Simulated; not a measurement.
# Cu2S2, PBE: a self-consistent calculation at fixed positions

Program: an electronic-structure code (development build), plane waves with its own PAW datasets. The cell is a known structure type with other elements put in, at an estimated volume. It was generated, and needn't be a real material.

## Input

Lengths are in Å, energies in eV and positions fractional. Keys for the starting density, mixing and convergence are left out.

```yaml
crystal:
  lattice:
    - [5.08902418, 2.54451209, 2.54451209]
    - [2.54451209, 5.08902418, 2.54451209]
    - [2.54451209, 2.54451209, 5.08902418]
  atoms:
    - { symbol: Cu, position: [0.0, 0.0, 0.0], spin: 1.0 }
    - { symbol: Cu, position: [0.5, 0.5, 0.5], spin: 1.0 }
    - { symbol: S, position: [0.25, 0.25, 0.25] }
    - { symbol: S, position: [0.75, 0.75, 0.75] }
kpoints:
  mp_grid: { grid: [6, 6, 6], shift: [0.5, 0.5, 0.5] }
magnetization:
  spin_polarized: true
scf:
  occupations: { method: fermi_dirac }
hamiltonian:
  pseudopotentials: { kind: paw }
  xc: pbe
basis:
  ecutwfc: 420
```

## Result

- Free energy: -15054.5647 eV per cell, -3763.6412 eV per atom (its zero depends on the PAW datasets)
- Energy extrapolated to zero smearing: -15054.5190 eV per cell
- Valence electrons: 50
- k-points at the start of the run: 28
- Spin: collinear, with every site's spin moment under 0.01 μB

Electrons near each atom are the smooth valence density's integral over a sphere (radii in Å: Cu 1.40, S 1.32). The spheres may overlap, only waves up to 11 Å⁻¹ are summed, and the values aren't ionic charges.

| Atom | Electrons |
|---|---|
| Cu 1 | 18.26 |
| Cu 2 | 18.26 |
| S 3 | 5.25 |
| S 4 | 5.25 |

Long-wave Fourier components of the smooth valence density, as its integral over the cell times exp(-iG·r), in electrons:

| h k l | d, Å | Re | Im |
|---|---|---|---|
| 0 1 1 | 2.938 | 23.7 | 0.00 |
| 1 0 1 | 2.938 | 23.7 | 0.00 |
| 1 1 0 | 2.938 | 23.7 | 0.00 |
| 2 2 2 | 2.938 | 23.7 | 0.00 |
| 1 1 2 | 2.545 | 30.3 | 0.00 |
| 1 2 1 | 2.545 | 30.3 | 0.00 |
| 2 1 1 | 2.545 | 30.3 | 0.00 |
| 0 1 -1 | 1.799 | 21.7 | 0.00 |
| 1 0 -1 | 1.799 | 21.7 | 0.00 |
| 1 -1 0 | 1.799 | 21.7 | 0.00 |
| 2 3 3 | 1.799 | 21.7 | 0.00 |
| 3 2 3 | 1.799 | 21.7 | 0.00 |
| 3 3 2 | 1.799 | 21.7 | 0.00 |
| 0 0 2 | 1.534 | 17.7 | 0.00 |

This state isn't known to be the ground state.
